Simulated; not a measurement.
# CdBr2, HSE06: a self-consistent calculation at fixed positions

Program: an electronic-structure code (development build), plane waves with its own PAW datasets. The cell is strained, with displaced atoms. It was generated, and needn't be a real material.

## Input

Lengths are in Å, energies in eV and positions fractional. Keys for the starting density, mixing and convergence are left out.

```yaml
crystal:
  lattice:
    - [2.114897, 3.431721, -0.137789]
    - [-1.927649, 3.323613, -0.040272]
    - [-0.216056, -2.413745, 6.228051]
  atoms:
    - { symbol: Cd, position: [0.965266, 0.964571, 0.979153] }
    - { symbol: Br, position: [0.293731, 0.227785, 0.779534] }
    - { symbol: Br, position: [0.800087, 0.701426, 0.241897] }
kpoints:
  mp_grid: { grid: [3, 3, 2], shift: [0, 0, 0] }
magnetization:
  spin_polarized: false
scf:
  occupations: { method: fermi_dirac }
hamiltonian:
  pseudopotentials: { kind: paw }
  xc: hse06
basis:
  ecutwfc: 420
```

## Result

The hybrid ran on the mesh above. Its free energy and density were then corrected to a 5×5×3 mesh, by adding the change that a PBE run showed between the two meshes.

- Free energy: -13830.5949 eV per cell, -4610.1983 eV per atom (its zero depends on the PAW datasets)
- Valence electrons: 34
- k-points at the start of the run: 10
- Spin: not polarised

Electrons near each atom are the smooth valence density's integral over a sphere (radii in Å: Cd 1.40, Br 1.40). The spheres may overlap, only waves up to 11 Å⁻¹ are summed, and the values aren't ionic charges.

| Atom | Electrons |
|---|---|
| Cd 1 | 18.74 |
| Br 2 | 6.24 |
| Br 3 | 6.13 |

Long-wave Fourier components of the smooth valence density, as its integral over the cell times exp(-iG·r), in electrons:

| h k l | d, Å | Re | Im |
|---|---|---|---|
| 0 0 1 | 6.157 | 19.0 | 2.15 |
| 1 0 0 | 3.438 | 14.3 | 3.10 |
| 1 0 -1 | 3.387 | 7.58 | 2.86 |
| 1 1 -1 | 3.346 | 13.3 | 4.36 |
| 0 1 0 | 3.337 | 13.4 | 3.03 |
| 0 1 -1 | 3.164 | 7.78 | -0.55 |
| 1 1 0 | 3.116 | 6.33 | 6.35 |
| 0 0 2 | 3.079 | 7.50 | 4.33 |
| 1 1 -2 | 2.791 | 17.4 | 2.56 |
| 0 1 1 | 2.748 | 16.5 | 5.13 |
| 1 0 1 | 2.724 | 16.2 | 2.70 |
| 1 0 -2 | 2.649 | 11.1 | -0.33 |
| 0 1 -2 | 2.478 | 11.0 | -0.69 |
| 1 1 1 | 2.429 | 8.91 | 6.31 |

This state isn't known to be the ground state.
